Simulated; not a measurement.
# TiF6Li2, PBE: a self-consistent calculation at fixed positions

Program: an electronic-structure code (development build), plane waves with its own PAW datasets. The cell is disordered. It was generated, and needn't be a real material.

## Input

Lengths are in Å, energies in eV and positions fractional. Keys for the starting density, mixing and convergence are left out.

```yaml
crystal:
  lattice:
    - [4.317634, 0.258631, -0.235231]
    - [-0.505955, 4.233411, -0.907191]
    - [0.326926, 0.228589, 5.346601]
  atoms:
    - { symbol: Ti, position: [0.967144, 0.615809, 0.1477] }
    - { symbol: F, position: [0.808434, 0.59552, 0.61316] }
    - { symbol: F, position: [0.205284, 0.559485, 0.604818] }
    - { symbol: F, position: [0.266213, 0.083788, 0.075775] }
    - { symbol: F, position: [0.526932, 0.278161, 0.857325] }
    - { symbol: F, position: [0.02143, 0.159873, 0.340233] }
    - { symbol: F, position: [0.599182, 0.795027, 0.866564] }
    - { symbol: Li, position: [0.520079, 0.185477, 0.435373] }
    - { symbol: Li, position: [0.990457, 0.079557, 0.734272] }
kpoints:
  mp_grid: { grid: [4, 4, 4], shift: [0.5, 0.0, 0.5] }
magnetization:
  spin_polarized: false
scf:
  occupations: { method: fermi_dirac }
  lower_state_search: "off"
hamiltonian:
  pseudopotentials: { kind: paw }
  xc: pbe
basis:
  ecutwfc: 420
```

## Result

- Free energy: -7752.3574 eV per cell, -861.3730 eV per atom (its zero depends on the PAW datasets)
- Energy extrapolated to zero smearing: -7752.2054 eV per cell
- Valence electrons: 60
- k-points at the start of the run: 32
- Spin: not polarised

Electrons near each atom are the smooth valence density's integral over a sphere (radii in Å: Ti 1.40, F 0.96, Li 1.40). The spheres may overlap, only waves up to 11 Å⁻¹ are summed, and the values aren't ionic charges.

| Atom | Electrons |
|---|---|
| Ti 1 | 10.18 |
| F 2 | 6.63 |
| F 3 | 6.64 |
| F 4 | 6.67 |
| F 5 | 6.64 |
| F 6 | 6.72 |
| F 7 | 6.59 |
| Li 8 | 2.70 |
| Li 9 | 2.71 |

Long-wave Fourier components of the smooth valence density, as the integral over the cell of the density times exp(-iG·r), in electrons:

| h k l | d, Å | Re | Im |
|---|---|---|---|
| 0 0 1 | 5.280 | 4.05 | 3.50 |
| 1 0 0 | 4.327 | 6.88 | -0.32 |
| 0 1 0 | 4.289 | -5.42 | 0.03 |
| 0 1 -1 | 3.652 | 11.1 | 5.95 |
| 1 0 1 | 3.349 | -12.4 | -14.4 |
| 1 0 -1 | 3.345 | -1.73 | 12.9 |
| 1 -1 0 | 3.118 | 2.01 | -8.65 |
| 0 1 1 | 3.079 | 2.56 | -3.86 |
| 1 1 0 | 2.979 | -12.1 | -0.59 |
| 1 -1 1 | 2.847 | -2.43 | -6.57 |
| 1 1 -1 | 2.738 | -1.30 | -3.59 |
| 0 0 2 | 2.640 | -1.05 | -4.77 |
| 1 -1 -1 | 2.547 | 4.41 | -8.54 |
| 1 1 1 | 2.471 | -9.71 | 0.26 |

This state isn't known to be the ground state.
